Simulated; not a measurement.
# HoSn3, a composed functional +U: a self-consistent calculation at fixed positions

Program: an electronic-structure code (development build), plane waves with its own PAW datasets. The cell is a known structure type with other elements put in, then strained and with its atoms displaced. It was generated, and needn't be a real material.

## Input

Lengths are in Å, energies in eV and positions fractional. Keys for the starting density, mixing and convergence are left out.

```yaml
crystal:
  lattice:
    - [4.641273, -0.053443, -0.079804]
    - [-0.053443, 4.695794, -0.086429]
    - [-0.079804, -0.086429, 4.702865]
  atoms:
    - { symbol: Ho, position: [0.018492, 0.017568, 0.986056] }
    - { symbol: Sn, position: [0.941752, 0.580061, 0.512157] }
    - { symbol: Sn, position: [0.537776, 0.968855, 0.43875] }
    - { symbol: Sn, position: [0.450263, 0.463, 0.049203] }
kpoints:
  mp_grid: { grid: [4, 4, 4], shift: [0.5, 0.0, 0.0] }
magnetization:
  spin_polarized: false
scf:
  occupations: { method: fermi_dirac }
hamiltonian:
  pseudopotentials: { kind: paw }
  xc: { exchange: r2scan, correlation: pbesol }
  hubbard:
    projectors: all-electron-ortho-atomic
    sites: [{ species: Ho, l: f, u: 2.9, j: 0.53 }]
basis:
  ecutwfc: 500
```

## Result

- Free energy: -29482.0687 eV per cell, -7370.5172 eV per atom (its zero depends on the PAW datasets)
- Energy extrapolated to zero smearing: -29481.9981 eV per cell
- Valence electrons: 63
- k-points at the start of the run: 32
- Spin: not polarised

Electrons near each atom are the smooth valence density's integral over a sphere (radii in Å: Ho 1.40, Sn 1.40). The spheres may overlap, only waves up to 11 Å⁻¹ are summed, and the values aren't ionic charges.

| Atom | Electrons |
|---|---|
| Ho 1 | 18.95 |
| Sn 2 | 12.35 |
| Sn 3 | 12.37 |
| Sn 4 | 12.29 |

Eigenvalues of the Hubbard occupation matrices (for one spin):

- Ho 1 4f: 0.04 0.28 0.99 1.00 1.00 1.00 1.00

Long-wave Fourier components of the smooth valence density, as its integral over the cell times exp(-iG·r), in electrons:

| h k l | d, Å | Re | Im |
|---|---|---|---|
| 0 0 1 | 4.698 | 6.35 | -5.06 |
| 0 1 0 | 4.692 | 7.45 | 2.98 |
| 1 0 0 | 4.638 | 6.10 | 1.09 |
| 0 1 -1 | 3.384 | 5.94 | -9.53 |
| 1 0 -1 | 3.360 | 6.13 | -17.2 |
| 1 -1 0 | 3.339 | 9.45 | -2.48 |
| 1 1 0 | 3.260 | 3.85 | 2.90 |
| 0 1 1 | 3.260 | 5.47 | -9.27 |
| 1 0 1 | 3.245 | 5.72 | -1.68 |
| 1 1 -1 | 2.744 | 31.3 | -1.82 |
| 1 -1 1 | 2.724 | 32.5 | 4.29 |
| 1 -1 -1 | 2.720 | 28.9 | 2.25 |
| 1 1 1 | 2.617 | 32.7 | 0.88 |
| 0 0 2 | 2.349 | 27.0 | 1.64 |

This state isn't known to be the ground state.
